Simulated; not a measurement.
# Ni4As4Se4, PBE: a self-consistent calculation at fixed positions

Program: an electronic-structure code (development build), plane waves with its own PAW datasets. The cell is a slab in vacuum. It was generated, and needn't be a real material.

## Input

Lengths are in Å, energies in eV and positions fractional. Keys for the starting density, mixing and convergence are left out.

```yaml
crystal:
  lattice:
    - [5.924426, 0.0, 0.0]
    - [-0.03219, 5.9142, 0.0]
    - [0.0, 0.0, 16.721508]
  atoms:
    - { symbol: Ni, position: [0.995129, 0.040549, 0.154762] }
    - { symbol: Ni, position: [0.994137, 0.51604, 0.342886] }
    - { symbol: Ni, position: [0.488158, 0.979541, 0.322428] }
    - { symbol: Ni, position: [0.510775, 0.495549, 0.159137] }
    - { symbol: As, position: [0.620123, 0.626985, 0.014741] }
    - { symbol: As, position: [0.375816, 0.100846, 0.099864] }
    - { symbol: As, position: [0.893413, 0.342285, 0.2048] }
    - { symbol: As, position: [0.133451, 0.829857, 0.2734] }
    - { symbol: Se, position: [0.379128, 0.393236, 0.271686] }
    - { symbol: Se, position: [0.659801, 0.857421, 0.201182] }
    - { symbol: Se, position: [0.109378, 0.611805, 0.103043] }
    - { symbol: Se, position: [0.872519, 0.157981, 0.02766] }
kpoints:
  mp_grid: { grid: [3, 3, 1], shift: [0.5, 0.5, 0.0] }
magnetization:
  spin_polarized: false
scf:
  occupations: { method: fermi_dirac }
  lower_state_search: "off"
hamiltonian:
  pseudopotentials: { kind: paw }
  xc: pbe
basis:
  ecutwfc: 420
```

## Result

- Free energy: -64654.0365 eV per cell, -5387.8364 eV per atom (its zero depends on the PAW datasets)
- Energy extrapolated to zero smearing: -64653.8949 eV per cell
- Valence electrons: 196
- k-points at the start of the run: 5
- Spin: not polarised

Electrons near each atom are the smooth valence density's integral over a sphere (radii in Å: Ni 1.38, As 1.40, Se 1.40). The spheres may overlap, only waves up to 11 Å⁻¹ are summed, and the values aren't ionic charges.

| Atom | Electrons |
|---|---|
| Ni 1 | 18.14 |
| Ni 2 | 17.25 |
| Ni 3 | 17.27 |
| Ni 4 | 17.87 |
| As 5 | 13.51 |
| As 6 | 13.68 |
| As 7 | 14.17 |
| As 8 | 13.91 |
| Se 9 | 15.07 |
| Se 10 | 15.01 |
| Se 11 | 14.77 |
| Se 12 | 14.77 |

Long-wave Fourier components of the smooth valence density, as its integral over the cell times exp(-iG·r), in electrons:

| h k l | d, Å | Re | Im |
|---|---|---|---|
| 0 0 1 | 16.721 | 61.4 | -142 |
| 0 0 2 | 8.361 | -46.6 | -46.0 |
| 1 0 0 | 5.924 | 3.21 | 2.48 |
| 0 1 0 | 5.914 | -5.38 | 0.84 |
| 1 0 1 | 5.584 | -6.95 | 12.2 |
| 1 0 -1 | 5.584 | 8.25 | 15.9 |
| 0 1 1 | 5.576 | 3.50 | -3.32 |
| 0 1 -1 | 5.576 | -0.26 | -8.78 |
| 0 0 3 | 5.574 | 5.84 | 0.40 |
| 1 0 2 | 4.834 | 9.54 | 11.7 |
| 1 0 -2 | 4.834 | -2.78 | 17.1 |
| 0 1 2 | 4.828 | -9.09 | -9.02 |
| 0 1 -2 | 4.828 | 8.24 | 0.61 |
| 1 -1 0 | 4.197 | -4.23 | 8.45 |

This state isn't known to be the ground state.
